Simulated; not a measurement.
# S8La4Cu4, PBE +U: a self-consistent calculation at fixed positions

Program: an electronic-structure code (development build), plane waves with its own PAW datasets. The cell is a slab in vacuum. It was generated, and needn't be a real material.

## Input

Lengths are in Å, energies in eV and positions fractional. Keys for the starting density, mixing and convergence are left out.

```yaml
crystal:
  lattice:
    - [6.837789, 0.0, 0.0]
    - [-0.909748, 9.315614, 0.0]
    - [0.0, 0.0, 21.28229318]
  atoms:
    - { symbol: S, position: [0.054616, 0.917775, 0.56249532] }
    - { symbol: S, position: [0.521516, 0.562882, 0.48933728] }
    - { symbol: S, position: [0.023542, 0.55648, 0.47293053] }
    - { symbol: S, position: [0.550551, 0.883962, 0.5513631] }
    - { symbol: La, position: [0.257545, 0.66089, 0.57312657] }
    - { symbol: La, position: [0.365434, 0.11447, 0.60060695] }
    - { symbol: La, position: [0.812345, 0.795347, 0.46101059] }
    - { symbol: La, position: [0.723403, 0.348282, 0.43668986] }
    - { symbol: S, position: [0.291765, 0.21442, 0.46902512] }
    - { symbol: S, position: [0.228151, 0.854376, 0.39939305] }
    - { symbol: S, position: [0.76192, 0.242445, 0.57060602] }
    - { symbol: S, position: [0.777377, 0.063438, 0.40837104] }
    - { symbol: Cu, position: [0.106722, 0.356087, 0.5383101], spin: 1.0 }
    - { symbol: Cu, position: [0.46186, 0.013568, 0.45816568], spin: -1.0 }
    - { symbol: Cu, position: [0.979008, 0.107392, 0.49438712], spin: -1.0 }
    - { symbol: Cu, position: [0.602176, 0.42665, 0.58327959], spin: 1.0 }
kpoints:
  mp_grid: { grid: [3, 2, 1], shift: [0.5, 0.0, 0.0] }
magnetization:
  spin_polarized: true
scf:
  occupations: { method: fermi_dirac }
hamiltonian:
  pseudopotentials: { kind: paw }
  xc: pbe
  hubbard:
    sites: [{ species: Cu, l: d, u_eff: 3.39 }]
    projectors: all-electron-ortho-atomic
efield:
  axis: 3
  dipole_correction: true
basis:
  ecutwfc: 420
```

## Result

- Free energy: -58729.8772 eV per cell, -3670.6173 eV per atom (its zero depends on the PAW datasets)
- Energy extrapolated to zero smearing: -58729.7954 eV per cell
- Valence electrons: 168
- k-points at the start of the run: 4
- Spin: collinear
- Total spin moment of the cell: about -0.4 μB

Electrons near each atom are the smooth valence density's integral over a sphere (radii in Å: S 1.32, La 1.40, Cu 1.40). The spheres may overlap, only waves up to 11 Å⁻¹ are summed, and the values aren't ionic charges. The spin moments are the program's own, from other spheres that don't overlap.

| Atom | Electrons | Spin moment, μB |
|---|---|---|
| S 1 | 5.37 | 0.00 |
| S 2 | 5.39 | 0.00 |
| S 3 | 5.40 | -0.03 |
| S 4 | 5.39 | 0.00 |
| La 5 | 8.22 | 0.02 |
| La 6 | 8.19 | 0.02 |
| La 7 | 8.23 | 0.01 |
| La 8 | 8.18 | 0.00 |
| S 9 | 5.33 | -0.01 |
| S 10 | 5.04 | -0.43 |
| S 11 | 5.38 | 0.01 |
| S 12 | 5.39 | -0.01 |
| Cu 13 | 18.43 | 0.01 |
| Cu 14 | 18.59 | -0.04 |
| Cu 15 | 18.69 | 0.00 |
| Cu 16 | 18.50 | 0.01 |

Long-wave Fourier components of the smooth valence density, as its integral over the cell times exp(-iG·r), in electrons:

| h k l | d, Å | Re | Im |
|---|---|---|---|
| 0 0 1 | 21.282 | -154 | 10.0 |
| 0 0 2 | 10.641 | 118 | -16.1 |
| 0 1 0 | 9.316 | 13.0 | -30.5 |
| 0 1 1 | 8.534 | -5.02 | 15.0 |
| 0 1 -1 | 8.534 | -19.3 | 42.0 |
| 0 0 3 | 7.094 | -71.0 | 16.1 |
| 0 1 2 | 7.009 | -1.26 | 0.90 |
| 0 1 -2 | 7.009 | 22.1 | -47.1 |
| 1 0 0 | 6.805 | -3.54 | -1.00 |
| 1 0 1 | 6.482 | 5.79 | -3.35 |
| 1 0 -1 | 6.482 | -4.20 | 5.30 |
| 1 -1 0 | 5.769 | -5.09 | -0.27 |
| 1 0 2 | 5.733 | -2.31 | 4.22 |
| 1 0 -2 | 5.733 | 15.1 | -6.67 |

This state isn't known to be the ground state.
